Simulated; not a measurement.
# Br6Cd2Rb2, PBE: a self-consistent calculation at fixed positions

Program: an electronic-structure code (development build), plane waves with its own PAW datasets. The cell is a crystal's, with a point defect. It was generated, and needn't be a real material.

## Input

Lengths are in Å, energies in eV and positions fractional. Keys for the starting density, mixing and convergence are left out.

```yaml
crystal:
  lattice:
    - [0.093581, 7.546019, -0.029274]
    - [3.209324, -3.754304, 5.660966]
    - [5.486322, 3.864385, -5.624803]
  atoms:
    - { symbol: Br, position: [0.270033, 0.196006, 0.629387] }
    - { symbol: Cd, position: [0.706499, 0.779862, 0.374112] }
    - { symbol: Cd, position: [0.00358, 0.999647, 0.990297] }
    - { symbol: Rb, position: [0.768596, 0.282523, 0.749012] }
    - { symbol: Rb, position: [0.244808, 0.722284, 0.251267] }
    - { symbol: Br, position: [0.503619, 0.49786, 0.499321] }
    - { symbol: Br, position: [0.294483, 0.25325, 0.16133] }
    - { symbol: Br, position: [0.198301, 0.743465, 0.82549] }
    - { symbol: Br, position: [0.728011, 0.751779, 0.840439] }
    - { symbol: Br, position: [0.8024, 0.250771, 0.163814] }
kpoints:
  mp_grid: { grid: [3, 3, 3], shift: [0.0, 0.0, 0.5] }
magnetization:
  spin_polarized: false
scf:
  occupations: { method: fermi_dirac }
  lower_state_search: "off"
hamiltonian:
  pseudopotentials: { kind: paw }
  xc: pbe
basis:
  ecutwfc: 420
```

## Result

- Free energy: -39749.8621 eV per cell, -3974.9862 eV per atom (its zero depends on the PAW datasets)
- Energy extrapolated to zero smearing: -39749.8330 eV per cell
- Valence electrons: 100
- k-points at the start of the run: 14
- Spin: not polarised

Electrons near each atom are the smooth valence density's integral over a sphere (radii in Å: Br 1.40, Cd 1.40, Rb 1.40). The spheres may overlap, only waves up to 11 Å⁻¹ are summed, and the values aren't ionic charges.

| Atom | Electrons |
|---|---|
| Br 1 | 6.03 |
| Cd 2 | 18.74 |
| Cd 3 | 18.84 |
| Rb 4 | 7.43 |
| Rb 5 | 7.43 |
| Br 6 | 6.20 |
| Br 7 | 6.08 |
| Br 8 | 6.11 |
| Br 9 | 6.15 |
| Br 10 | 6.11 |

Long-wave Fourier components of the smooth valence density, as its integral over the cell times exp(-iG·r), in electrons:

| h k l | d, Å | Re | Im |
|---|---|---|---|
| 0 0 1 | 7.513 | 7.83 | -7.38 |
| 1 -1 1 | 6.292 | 8.37 | -11.0 |
| 0 1 0 | 6.268 | 14.4 | 12.1 |
| 1 0 0 | 6.245 | 9.02 | 11.3 |
| 1 0 1 | 5.720 | 29.5 | -2.93 |
| 0 1 -1 | 5.633 | 9.14 | -8.59 |
| 1 -1 0 | 5.591 | 30.0 | 4.66 |
| 1 -1 2 | 4.305 | 24.0 | 12.2 |
| 0 1 1 | 4.271 | 27.0 | -8.57 |
| 1 0 -1 | 4.220 | 21.6 | -12.6 |
| 1 1 0 | 3.774 | 9.90 | -2.41 |
| 2 -1 1 | 3.772 | 32.7 | 0.17 |
| 0 0 2 | 3.756 | 0.36 | 13.0 |
| 1 -2 1 | 3.756 | 9.66 | 2.20 |

This state isn't known to be the ground state.
